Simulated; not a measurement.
# Se2K3NaO8, PBE: a self-consistent calculation at fixed positions

Program: an electronic-structure code (development build), plane waves with its own PAW datasets. The cell is strained, with displaced atoms. It was generated, and needn't be a real material.

## Input

Lengths are in Å, energies in eV and positions fractional. Keys for the starting density, mixing and convergence are left out.

```yaml
crystal:
  lattice:
    - [6.116244, -0.032875, 0.003322]
    - [-3.086593, 5.307517, 0.038226]
    - [0.004248, 0.058894, 7.638925]
  atoms:
    - { symbol: Se, position: [0.321355, 0.655007, 0.247782] }
    - { symbol: Se, position: [0.671375, 0.327122, 0.725299] }
    - { symbol: K, position: [0.341237, 0.662415, 0.81402] }
    - { symbol: K, position: [0.664826, 0.361657, 0.17496] }
    - { symbol: K, position: [0.989477, 0.985022, 0.506894] }
    - { symbol: Na, position: [0.987129, 0.991549, 0.001877] }
    - { symbol: O, position: [0.329579, 0.66185, 0.470106] }
    - { symbol: O, position: [0.641976, 0.315253, 0.510737] }
    - { symbol: O, position: [0.180597, 0.361429, 0.191823] }
    - { symbol: O, position: [0.638575, 0.81839, 0.206482] }
    - { symbol: O, position: [0.185185, 0.825648, 0.200721] }
    - { symbol: O, position: [0.373939, 0.209109, 0.816789] }
    - { symbol: O, position: [0.810605, 0.635211, 0.814819] }
    - { symbol: O, position: [0.827411, 0.190962, 0.795142] }
kpoints:
  mp_grid: { grid: [4, 4, 3], shift: [0.0, 0.0, 0.0] }
magnetization:
  spin_polarized: false
scf:
  occupations: { method: fermi_dirac }
  lower_state_search: "off"
hamiltonian:
  pseudopotentials: { kind: paw }
  xc: pbe
basis:
  ecutwfc: 420
```

## Result

- Free energy: -21576.2206 eV per cell, -1541.1586 eV per atom (its zero depends on the PAW datasets)
- Energy extrapolated to zero smearing: -21576.2206 eV per cell
- Valence electrons: 116
- k-points at the start of the run: 26
- Spin: not polarised

Electrons near each atom are the smooth valence density's integral over a sphere (radii in Å: Se 1.40, K 1.40, Na 1.40, O 0.95). The spheres may overlap, only waves up to 11 Å⁻¹ are summed, and the values aren't ionic charges.

| Atom | Electrons |
|---|---|
| Se 1 | 17.95 |
| Se 2 | 17.60 |
| K 3 | 7.83 |
| K 4 | 7.83 |
| K 5 | 7.78 |
| Na 6 | 8.27 |
| O 7 | 5.71 |
| O 8 | 5.74 |
| O 9 | 5.80 |
| O 10 | 5.71 |
| O 11 | 5.73 |
| O 12 | 5.69 |
| O 13 | 5.64 |
| O 14 | 5.77 |

Long-wave Fourier components of the smooth valence density, as its integral over the cell times exp(-iG·r), in electrons:

| h k l | d, Å | Re | Im |
|---|---|---|---|
| 0 0 1 | 7.638 | 5.19 | -0.70 |
| 1 -1 0 | 5.320 | -7.15 | 0.29 |
| 0 1 0 | 5.290 | -11.4 | 0.02 |
| 1 0 0 | 5.271 | -9.29 | 0.61 |
| 0 1 1 | 4.380 | 27.5 | 2.39 |
| 1 -1 -1 | 4.379 | -15.0 | 1.30 |
| 1 0 1 | 4.356 | -19.0 | -1.40 |
| 1 -1 1 | 4.352 | 28.0 | 0.40 |
| 1 0 -1 | 4.321 | 29.4 | -0.87 |
| 0 1 -1 | 4.318 | -20.9 | 0.30 |
| 0 0 2 | 3.819 | -31.3 | -2.74 |
| 0 1 2 | 3.119 | 15.5 | 0.15 |
| 1 -1 -2 | 3.112 | 25.0 | -4.19 |
| 1 0 2 | 3.105 | 23.9 | 0.99 |

This state isn't known to be the ground state.
